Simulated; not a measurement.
# Sb2YAg3, r2SCAN: a self-consistent calculation at fixed positions

Program: an electronic-structure code (development build), plane waves with its own PAW datasets. The cell is a known structure type with other elements put in, at an estimated volume. It was generated, and needn't be a real material.

## Input

Lengths are in Å, energies in eV and positions fractional. Keys for the starting density, mixing and convergence are left out.

```yaml
crystal:
  lattice:
    - [2.992255, 5.182737, 0.0]
    - [-2.992255, 5.182737, 0.0]
    - [0.0, 0.0, 4.86181]
  atoms:
    - { symbol: Sb, position: [0.3333, 0.3334, 0.0] }
    - { symbol: Sb, position: [0.6666, 0.6667, 0.0] }
    - { symbol: "Y", position: [0.0, 0.0, 0.0] }
    - { symbol: Ag, position: [0.5, 0.5, 0.5] }
    - { symbol: Ag, position: [0.5, 0.0, 0.5] }
    - { symbol: Ag, position: [0.0, 0.5, 0.5] }
kpoints:
  mp_grid: { grid: [4, 4, 4], shift: [0.0, 0.0, 0.0] }
magnetization:
  spin_polarized: false
scf:
  occupations: { method: fermi_dirac }
  lower_state_search: "off"
hamiltonian:
  pseudopotentials: { kind: paw }
  xc: r2scan
basis:
  ecutwfc: 500
```

## Result

- Free energy: -39670.3577 eV per cell, -6611.7263 eV per atom (its zero depends on the PAW datasets)
- Energy extrapolated to zero smearing: -39670.3207 eV per cell
- Valence electrons: 98
- k-points at the start of the run: 21
- Spin: not polarised

Electrons near each atom are the smooth valence density's integral over a sphere (radii in Å: Sb 1.40, Y 1.40, Ag 1.40). The spheres may overlap, only waves up to 11 Å⁻¹ are summed, and the values aren't ionic charges.

| Atom | Electrons |
|---|---|
| Sb 1 | 13.07 |
| Sb 2 | 13.07 |
| Y 3 | 8.63 |
| Ag 4 | 18.01 |
| Ag 5 | 18.01 |
| Ag 6 | 18.01 |

Long-wave Fourier components of the smooth valence density, as its integral over the cell times exp(-iG·r), in electrons:

| h k l | d, Å | Re | Im |
|---|---|---|---|
| 0 1 0 | 5.183 | -20.6 | 0.00 |
| 1 0 0 | 5.183 | -20.6 | 0.00 |
| 1 1 0 | 5.183 | -20.6 | 0.00 |
| 0 0 1 | 4.862 | -16.6 | 0.00 |
| 0 1 1 | 3.546 | 10.1 | 0.00 |
| 0 1 -1 | 3.546 | 10.1 | 0.00 |
| 1 0 1 | 3.546 | 10.1 | 0.00 |
| 1 0 -1 | 3.546 | 10.1 | 0.00 |
| 1 1 1 | 3.546 | 10.1 | 0.00 |
| 1 1 -1 | 3.546 | 10.1 | 0.00 |
| 1 -1 0 | 2.992 | 10.0 | 0.01 |
| 1 2 0 | 2.992 | 10.0 | -0.01 |
| 2 1 0 | 2.992 | 10.0 | 0.01 |
| 0 2 0 | 2.591 | 30.1 | 0.00 |

This state isn't known to be the ground state.
